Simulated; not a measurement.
# Sb4Cu2Pr2, PBE: a self-consistent calculation at fixed positions

Program: an electronic-structure code (development build), plane waves with its own PAW datasets. The cell matches entry 1526710 of the Crystallography Open Database, at 1.033 times its volume per atom.

## Input

Lengths are in Å, energies in eV and positions fractional. Keys for the starting density, mixing and convergence are left out.

```yaml
crystal:
  lattice:
    - [4.35254524, 0.0, 0.0]
    - [0.0, 4.35254524, 0.0]
    - [0.0, 0.0, 10.27482112]
  atoms:
    - { symbol: Sb, position: [0.25, 0.25, 0.6565] }
    - { symbol: Sb, position: [0.75, 0.75, 0.3435] }
    - { symbol: Cu, position: [0.75, 0.25, 0.0], spin: 1.0 }
    - { symbol: Cu, position: [0.25, 0.75, 0.0], spin: -1.0 }
    - { symbol: Pr, position: [0.25, 0.25, 0.2503], spin: 2.0 }
    - { symbol: Pr, position: [0.75, 0.75, 0.7497], spin: -2.0 }
    - { symbol: Sb, position: [0.75, 0.25, 0.5] }
    - { symbol: Sb, position: [0.25, 0.75, 0.5] }
kpoints:
  mp_grid: { grid: [4, 4, 2], shift: [0.0, 0.0, 0.0] }
magnetization:
  spin_polarized: true
scf:
  occupations: { method: fermi_dirac }
hamiltonian:
  pseudopotentials: { kind: paw }
  xc: pbe
basis:
  ecutwfc: 420
```

## Result

- Free energy: -53051.9466 eV per cell, -6631.4933 eV per atom (its zero depends on the PAW datasets)
- Energy extrapolated to zero smearing: -53051.6970 eV per cell
- Valence electrons: 124
- k-points at the start of the run: 18
- Spin: collinear
- Total spin moment of the cell: about 0.0 μB

Electrons near each atom are the smooth valence density's integral over a sphere (radii in Å: Sb 1.40, Cu 1.40, Pr 1.40). The spheres may overlap, only waves up to 11 Å⁻¹ are summed, and the values aren't ionic charges. The spin moments are the program's own, from other spheres that don't overlap.

| Atom | Electrons | Spin moment, μB |
|---|---|---|
| Sb 1 | 13.45 | 0.02 |
| Sb 2 | 13.45 | -0.02 |
| Cu 3 | 18.08 | 0.00 |
| Cu 4 | 18.08 | 0.00 |
| Pr 5 | 10.49 | 2.19 |
| Pr 6 | 10.49 | -2.19 |
| Sb 7 | 13.54 | 0.00 |
| Sb 8 | 13.54 | 0.00 |

Long-wave Fourier components of the smooth valence density, as its integral over the cell times exp(-iG·r), in electrons:

| h k l | d, Å | Re | Im |
|---|---|---|---|
| 0 0 1 | 10.275 | -7.07 | 0.00 |
| 0 0 2 | 5.137 | 30.5 | 0.00 |
| 0 1 1 | 4.008 | 2.50 | 0.00 |
| 0 1 -1 | 4.008 | -2.50 | 0.00 |
| 1 0 1 | 4.008 | 2.50 | 0.00 |
| 1 0 -1 | 4.008 | -2.50 | 0.00 |
| 0 0 3 | 3.425 | 30.7 | 0.00 |
| 0 1 2 | 3.321 | -17.4 | 0.00 |
| 0 1 -2 | 3.321 | 17.4 | 0.00 |
| 1 0 2 | 3.321 | -17.4 | 0.00 |
| 1 0 -2 | 3.321 | 17.4 | 0.00 |
| 1 1 0 | 3.078 | 17.8 | 0.00 |
| 1 -1 0 | 3.078 | -17.8 | 0.00 |
| 1 1 1 | 2.948 | 21.1 | 0.00 |

This state isn't known to be the ground state. An open f shell has many self-consistent states, and a run often ends in a higher one.
